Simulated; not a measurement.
# TlAg2PS4, a composed functional: a self-consistent calculation at fixed positions

Program: an electronic-structure code (development build), plane waves with its own PAW datasets. The cell is a known structure type with other elements put in, at an estimated volume, with no exact symmetry. It was generated, and needn't be a real material.

## Input

Lengths are in Å, energies in eV and positions fractional. Keys for the starting density, mixing and convergence are left out.

```yaml
crystal:
  lattice:
    - [-3.24339067, 3.27936193, 4.13697668]
    - [3.19352408, -3.17555257, 4.01193487]
    - [3.37448722, 3.30664811, -4.05251]
  atoms:
    - { symbol: Tl, position: [0.506475, 0.507295, 0.011225] }
    - { symbol: Ag, position: [0.75175, 0.26394, 0.499565] }
    - { symbol: Ag, position: [0.245212, 0.74491, 0.494674] }
    - { symbol: P, position: [0.007179, 0.004305, 0.002154] }
    - { symbol: S, position: [0.324942, 0.319852, 0.360962] }
    - { symbol: S, position: [0.679746, 0.03499, 0.997055] }
    - { symbol: S, position: [0.967259, 0.956418, 0.64553] }
    - { symbol: S, position: [0.049538, 0.670706, 0.002001] }
kpoints:
  mp_grid: { grid: [4, 4, 4], shift: [0.0, 0.0, 0.0] }
magnetization:
  spin_polarized: false
scf:
  occupations: { method: methfessel_paxton, width: 0.0378 }
  lower_state_search: "off"
hamiltonian:
  pseudopotentials: { kind: paw }
  xc:
    exchange: { pbe: { weight: 1.0, kappa: 0.983, mu: 0.2478 } }
    correlation: pbe
basis:
  ecutwfc: 420
```

## Result

- Free energy: -31129.0508 eV per cell, -3891.1313 eV per atom (its zero depends on the PAW datasets)
- Energy extrapolated to zero smearing: -31129.0508 eV per cell
- Valence electrons: 80
- k-points at the start of the run: 36
- Spin: not polarised

Electrons near each atom are the smooth valence density's integral over a sphere (radii in Å: Tl 1.40, Ag 1.40, P 1.39, S 1.32). The spheres may overlap, only waves up to 11 Å⁻¹ are summed, and the values aren't ionic charges.

| Atom | Electrons |
|---|---|
| Tl 1 | 11.16 |
| Ag 2 | 18.01 |
| Ag 3 | 18.04 |
| P 4 | 5.64 |
| S 5 | 5.53 |
| S 6 | 5.48 |
| S 7 | 5.54 |
| S 8 | 5.50 |

Long-wave Fourier components of the smooth valence density, as its integral over the cell times exp(-iG·r), in electrons:

| h k l | d, Å | Re | Im |
|---|---|---|---|
| 1 0 0 | 5.185 | -1.32 | -0.13 |
| 1 0 -1 | 5.144 | -2.02 | -0.67 |
| 0 1 0 | 5.079 | -4.02 | 0.55 |
| 0 1 -1 | 5.055 | -0.47 | -0.51 |
| 0 0 1 | 4.743 | -15.6 | -1.16 |
| 1 -1 0 | 4.557 | -15.9 | -1.19 |
| 1 1 -1 | 4.073 | -21.2 | 0.79 |
| 1 -1 1 | 3.290 | 28.6 | 1.49 |
| 1 -1 -1 | 3.282 | 28.5 | 1.47 |
| 1 1 0 | 3.104 | 34.3 | 7.73 |
| 2 0 -1 | 3.078 | 33.7 | -9.16 |
| 1 1 -2 | 3.076 | 33.9 | 7.58 |
| 0 2 -1 | 2.997 | 33.8 | -10.6 |
| 1 0 1 | 2.823 | -7.44 | 5.80 |

This state isn't known to be the ground state.
